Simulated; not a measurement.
# Ru2Si2Er, HSE06: a self-consistent calculation at fixed positions

Program: an electronic-structure code (development build), plane waves with its own PAW datasets. The cell is a known structure type with other elements put in, at an estimated volume. It was generated, and needn't be a real material.

## Input

Lengths are in Å, energies in eV and positions fractional. Keys for the starting density, mixing and convergence are left out.

```yaml
crystal:
  lattice:
    - [0.0, 4.189792, 0.0]
    - [4.189792, 0.0, 0.0]
    - [2.094896, 2.094896, -4.805605]
  atoms:
    - { symbol: Ru, position: [0.75, 0.25, 0.5], spin: 2.0 }
    - { symbol: Ru, position: [0.25, 0.75, 0.5], spin: 2.0 }
    - { symbol: Si, position: [0.369, 0.369, 0.262] }
    - { symbol: Si, position: [0.631, 0.631, 0.738] }
    - { symbol: Er, position: [0.0, 0.0, 0.0], spin: 3.0 }
kpoints:
  mp_grid: { grid: [5, 5, 4], shift: [0, 0, 0] }
magnetization:
  spin_polarized: true
scf:
  occupations: { method: fermi_dirac }
hamiltonian:
  pseudopotentials: { kind: paw }
  xc: hse06
basis:
  ecutwfc: 420
```

## Result

- Free energy: -25125.5544 eV per cell, -5025.1109 eV per atom (its zero depends on the PAW datasets)
- Energy extrapolated to zero smearing: -25125.5274 eV per cell
- Valence electrons: 62
- k-points at the start of the run: 33
- Spin: collinear
- Total spin moment of the cell: about 3.1 μB

Electrons near each atom are the smooth valence density's integral over a sphere (radii in Å: Ru 1.40, Si 1.40, Er 1.40). The spheres may overlap, only waves up to 11 Å⁻¹ are summed, and the values aren't ionic charges. The spin moments are the program's own, from other spheres that don't overlap.

| Atom | Electrons | Spin moment, μB |
|---|---|---|
| Ru 1 | 15.47 | 0.00 |
| Ru 2 | 15.47 | 0.00 |
| Si 3 | 3.91 | 0.00 |
| Si 4 | 3.91 | 0.00 |
| Er 5 | 19.69 | 3.04 |

Long-wave Fourier components of the smooth valence density, as its integral over the cell times exp(-iG·r), in electrons:

| h k l | d, Å | Re | Im |
|---|---|---|---|
| 0 0 1 | 4.806 | -8.50 | 0.00 |
| 0 1 0 | 3.841 | 14.0 | 0.00 |
| 0 1 1 | 3.841 | 13.9 | 0.00 |
| 1 0 0 | 3.841 | 14.0 | 0.00 |
| 1 0 1 | 3.841 | 13.9 | 0.00 |
| 1 1 1 | 2.963 | -2.91 | 0.00 |
| 1 -1 0 | 2.963 | -2.91 | 0.00 |
| 0 1 2 | 2.545 | 13.6 | 0.00 |
| 0 1 -1 | 2.545 | 13.6 | 0.00 |
| 1 0 2 | 2.545 | 13.6 | 0.00 |
| 1 0 -1 | 2.545 | 13.6 | 0.00 |
| 1 1 0 | 2.522 | 28.5 | 0.00 |
| 1 1 2 | 2.522 | 28.5 | 0.00 |
| 1 -1 1 | 2.522 | 28.5 | 0.00 |

This state isn't known to be the ground state. A hybrid can settle in a wrong state on a partly filled d or f shell, so these values are doubtful.
